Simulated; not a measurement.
# Sc2Au2Si2, r2SCAN: a self-consistent calculation at fixed positions

Program: an electronic-structure code (development build), plane waves with its own PAW datasets. The cell is strained, with displaced atoms. It was generated, and needn't be a real material.

## Input

Lengths are in Å, energies in eV and positions fractional. Keys for the starting density, mixing and convergence are left out.

```yaml
crystal:
  lattice:
    - [4.203778, 0.049825, 0.062261]
    - [-2.058739, 3.731995, -0.08547]
    - [0.100561, -0.101344, 6.567357]
  atoms:
    - { symbol: Sc, position: [0.026437, 0.008351, 0.492187] }
    - { symbol: Au, position: [0.648147, 0.3141, 0.221333] }
    - { symbol: Au, position: [0.660863, 0.313699, 0.781794] }
    - { symbol: Sc, position: [0.003002, 0.978268, 0.005782] }
    - { symbol: Si, position: [0.341943, 0.707662, 0.301909] }
    - { symbol: Si, position: [0.342582, 0.664934, 0.702699] }
kpoints:
  mp_grid: { grid: [5, 5, 3], shift: [0.0, 0.0, 0.0] }
magnetization:
  spin_polarized: false
scf:
  occupations: { method: methfessel_paxton, width: 0.1896 }
  lower_state_search: "off"
hamiltonian:
  pseudopotentials: { kind: paw }
  xc: r2scan
basis:
  ecutwfc: 500
```

## Result

- Free energy: -31890.6575 eV per cell, -5315.1096 eV per atom (its zero depends on the PAW datasets)
- Energy extrapolated to zero smearing: -31890.6587 eV per cell
- Valence electrons: 68
- k-points at the start of the run: 38
- Spin: not polarised

Electrons near each atom are the smooth valence density's integral over a sphere (radii in Å: Sc 1.40, Au 1.40, Si 1.40). The spheres may overlap, only waves up to 11 Å⁻¹ are summed, and the values aren't ionic charges.

| Atom | Electrons |
|---|---|
| Sc 1 | 9.66 |
| Au 2 | 18.19 |
| Au 3 | 18.15 |
| Sc 4 | 9.54 |
| Si 5 | 3.66 |
| Si 6 | 3.55 |

Long-wave Fourier components of the smooth valence density, as the integral over the cell of the density times exp(-iG·r), in electrons:

| h k l | d, Å | Re | Im |
|---|---|---|---|
| 0 0 1 | 6.563 | 4.53 | -0.84 |
| 0 1 0 | 3.755 | 2.66 | -21.6 |
| 1 0 0 | 3.705 | -2.72 | 18.4 |
| 1 -1 0 | 3.630 | -2.03 | -22.1 |
| 0 1 -1 | 3.303 | -1.75 | -3.07 |
| 0 0 2 | 3.281 | -12.1 | 0.71 |
| 1 0 1 | 3.243 | -2.71 | 5.88 |
| 1 -1 1 | 3.233 | -2.98 | -6.02 |
| 0 1 1 | 3.217 | -1.48 | -4.70 |
| 1 0 -1 | 3.210 | -1.54 | 5.32 |
| 1 -1 -1 | 3.122 | -1.24 | -3.63 |
| 0 1 -2 | 2.509 | 17.5 | 16.2 |
| 1 -1 2 | 2.486 | 20.6 | 12.5 |
| 1 0 2 | 2.471 | 20.4 | -14.7 |

This state isn't known to be the ground state.
